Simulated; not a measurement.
# MnO, r2SCAN: a self-consistent calculation at fixed positions

Program: an electronic-structure code (development build), plane waves with its own PAW datasets. The cell is a known structure type with other elements put in, at an estimated volume. It was generated, and needn't be a real material.

## Input

Lengths are in Å, energies in eV and positions fractional. Keys for the starting density, mixing and convergence are left out.

```yaml
crystal:
  lattice:
    - [0.0, 2.19307956, 2.19307956]
    - [2.19307956, 0.0, 2.19307956]
    - [2.19307956, 2.19307956, 0.0]
  atoms:
    - { symbol: Mn, position: [0.0, 0.0, 0.0], spin: 5.0 }
    - { symbol: O, position: [0.5, 0.5, 0.5] }
kpoints:
  mp_grid: { grid: [7, 7, 7], shift: [0.0, 0.0, 0.0] }
magnetization:
  spin_polarized: true
scf:
  occupations: { method: fermi_dirac, width: 0.0254 }
hamiltonian:
  pseudopotentials: { kind: paw }
  xc: r2scan
basis:
  ecutwfc: 500
```

## Result

- Free energy: -4473.5917 eV per cell, -2236.7958 eV per atom (its zero depends on the PAW datasets)
- Energy extrapolated to zero smearing: -4473.5910 eV per cell
- Valence electrons: 21
- k-points at the start of the run: 20
- Spin: collinear
- Total spin moment of the cell: about 5.0 μB

Electrons near each atom are the smooth valence density's integral over a sphere (radii in Å: Mn 1.40, O 0.95). The spheres may overlap, only waves up to 11 Å⁻¹ are summed, and the values aren't ionic charges. The spin moments are the program's own, from other spheres that don't overlap.

| Atom | Electrons | Spin moment, μB |
|---|---|---|
| Mn 1 | 14.25 | 4.22 |
| O 2 | 5.76 | 0.27 |

Long-wave Fourier components of the smooth valence density, as its integral over the cell times exp(-iG·r), in electrons:

| h k l | d, Å | Re | Im |
|---|---|---|---|
| 0 0 1 | 2.532 | 5.32 | 0.00 |
| 0 1 0 | 2.532 | 5.32 | 0.00 |
| 1 0 0 | 2.532 | 5.32 | 0.00 |
| 1 1 1 | 2.532 | 5.32 | 0.00 |
| 0 1 1 | 2.193 | 11.8 | 0.00 |
| 1 0 1 | 2.193 | 11.8 | 0.00 |
| 1 1 0 | 2.193 | 11.8 | 0.00 |
| 0 1 -1 | 1.551 | 7.51 | 0.00 |
| 1 0 -1 | 1.551 | 7.51 | 0.00 |
| 1 1 2 | 1.551 | 7.51 | 0.00 |
| 1 -1 0 | 1.551 | 7.51 | 0.00 |
| 1 2 1 | 1.551 | 7.51 | 0.00 |
| 2 1 1 | 1.551 | 7.51 | 0.00 |
| 0 1 2 | 1.323 | 3.00 | 0.00 |

This state isn't known to be the ground state.
